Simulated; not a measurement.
# Nd2Ge6Cr2, PBE: a self-consistent calculation at fixed positions

Program: an electronic-structure code (development build), plane waves with its own PAW datasets. The cell is strained, with displaced atoms. It was generated, and needn't be a real material.

## Input

Lengths are in Å, energies in eV and positions fractional. Keys for the starting density, mixing and convergence are left out.

```yaml
crystal:
  lattice:
    - [5.882773, 0.034287, 0.047252]
    - [-2.911693, 5.178162, -0.029501]
    - [0.043897, -0.006302, 5.528102]
  atoms:
    - { symbol: Nd, position: [0.324265, 0.647896, 0.74816] }
    - { symbol: Nd, position: [0.673005, 0.31553, 0.23256] }
    - { symbol: Ge, position: [0.195681, 0.389243, 0.246554] }
    - { symbol: Ge, position: [0.81436, 0.201453, 0.758425] }
    - { symbol: Ge, position: [0.620636, 0.829027, 0.25005] }
    - { symbol: Ge, position: [0.815517, 0.614377, 0.77332] }
    - { symbol: Ge, position: [0.197974, 0.810547, 0.261544] }
    - { symbol: Ge, position: [0.371822, 0.17987, 0.756762] }
    - { symbol: Cr, position: [0.00769, 0.012688, 0.01152] }
    - { symbol: Cr, position: [0.004746, 0.983209, 0.499386] }
kpoints:
  mp_grid: { grid: [4, 4, 3], shift: [0.5, 0.5, 0.0] }
magnetization:
  spin_polarized: false
scf:
  occupations: { method: fermi_dirac }
  lower_state_search: "off"
hamiltonian:
  pseudopotentials: { kind: paw }
  xc: pbe
basis:
  ecutwfc: 420
```

## Result

- Free energy: -47187.7870 eV per cell, -4718.7787 eV per atom (its zero depends on the PAW datasets)
- Energy extrapolated to zero smearing: -47187.2233 eV per cell
- Valence electrons: 140
- k-points at the start of the run: 24
- Spin: not polarised

Electrons near each atom are the smooth valence density's integral over a sphere (radii in Å: Nd 1.40, Ge 1.40, Cr 1.40). The spheres may overlap, only waves up to 11 Å⁻¹ are summed, and the values aren't ionic charges.

| Atom | Electrons |
|---|---|
| Nd 1 | 11.74 |
| Nd 2 | 11.72 |
| Ge 3 | 13.29 |
| Ge 4 | 13.30 |
| Ge 5 | 13.33 |
| Ge 6 | 13.25 |
| Ge 7 | 13.40 |
| Ge 8 | 13.31 |
| Cr 9 | 13.91 |
| Cr 10 | 13.84 |

Long-wave Fourier components of the smooth valence density, as its integral over the cell times exp(-iG·r), in electrons:

| h k l | d, Å | Re | Im |
|---|---|---|---|
| 0 0 1 | 5.528 | 3.39 | -1.01 |
| 0 1 0 | 5.195 | 14.3 | -1.33 |
| 1 0 0 | 5.144 | 15.0 | -2.09 |
| 1 -1 0 | 5.093 | 9.75 | 0.17 |
| 0 1 -1 | 3.790 | -12.9 | -0.16 |
| 1 0 1 | 3.790 | -10.2 | 4.02 |
| 0 1 1 | 3.781 | 9.67 | -7.40 |
| 1 -1 1 | 3.774 | 13.4 | 1.37 |
| 1 0 -1 | 3.742 | 10.1 | 1.77 |
| 1 -1 -1 | 3.718 | -12.6 | -1.04 |
| 1 1 0 | 3.000 | 15.4 | 0.54 |
| 1 -2 0 | 2.969 | 16.5 | -2.97 |
| 2 -1 0 | 2.941 | 16.2 | -4.69 |
| 0 0 2 | 2.764 | -48.4 | 2.72 |

This state isn't known to be the ground state.
